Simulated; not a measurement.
# Tl2, r2SCAN: a self-consistent calculation at fixed positions

Program: an electronic-structure code (development build), plane waves with its own PAW datasets. The cell matches entry 1540304 of the Crystallography Open Database, at 0.990 times its volume per atom.

## Input

Lengths are in Å, energies in eV and positions fractional. Keys for the starting density, mixing and convergence are left out.

```yaml
crystal:
  lattice:
    - [3.43849057, 0.0, 0.0]
    - [-1.71924529, 2.97781896, 0.0]
    - [0.0, 0.0, 5.49594315]
  atoms:
    - { symbol: Tl, position: [0.3333, 0.6667, 0.25] }
    - { symbol: Tl, position: [0.6666, 0.3333, 0.75] }
kpoints:
  mp_grid: { grid: [6, 6, 4], shift: [0.0, 0.0, 0.5] }
magnetization:
  spin_polarized: false
scf:
  occupations: { method: fermi_dirac }
  lower_state_search: "off"
hamiltonian:
  pseudopotentials: { kind: paw }
  xc: r2scan
basis:
  ecutwfc: 500
```

## Result

- Free energy: -22917.2043 eV per cell, -11458.6021 eV per atom (its zero depends on the PAW datasets)
- Energy extrapolated to zero smearing: -22917.1871 eV per cell
- Valence electrons: 26
- k-points at the start of the run: 26
- Spin: not polarised

Electrons near each atom are the smooth valence density's integral over a sphere (radii in Å: Tl 1.40). The spheres may overlap, only waves up to 11 Å⁻¹ are summed, and the values aren't ionic charges.

| Atom | Electrons |
|---|---|
| Tl 1 | 11.27 |
| Tl 2 | 11.27 |

Long-wave Fourier components of the smooth valence density, as its integral over the cell times exp(-iG·r), in electrons:

| h k l | d, Å | Re | Im |
|---|---|---|---|
| 1 0 0 | 2.978 | -6.87 | 0.00 |
| 1 -1 0 | 2.978 | -6.87 | 0.00 |
| 0 1 0 | 2.978 | -6.86 | 0.00 |
| 0 0 2 | 2.748 | -12.5 | 0.00 |
| 1 0 1 | 2.618 | -10.2 | 0.00 |
| 1 0 -1 | 2.618 | 10.2 | 0.00 |
| 1 -1 1 | 2.618 | 10.2 | 0.00 |
| 1 -1 -1 | 2.618 | -10.2 | 0.00 |
| 0 1 1 | 2.618 | 10.2 | 0.00 |
| 0 1 -1 | 2.618 | -10.2 | 0.00 |
| 1 0 2 | 2.019 | 3.90 | 0.00 |
| 1 0 -2 | 2.019 | 3.90 | 0.00 |
| 1 -1 2 | 2.019 | 3.90 | 0.00 |
| 1 -1 -2 | 2.019 | 3.90 | 0.00 |

This state isn't known to be the ground state.
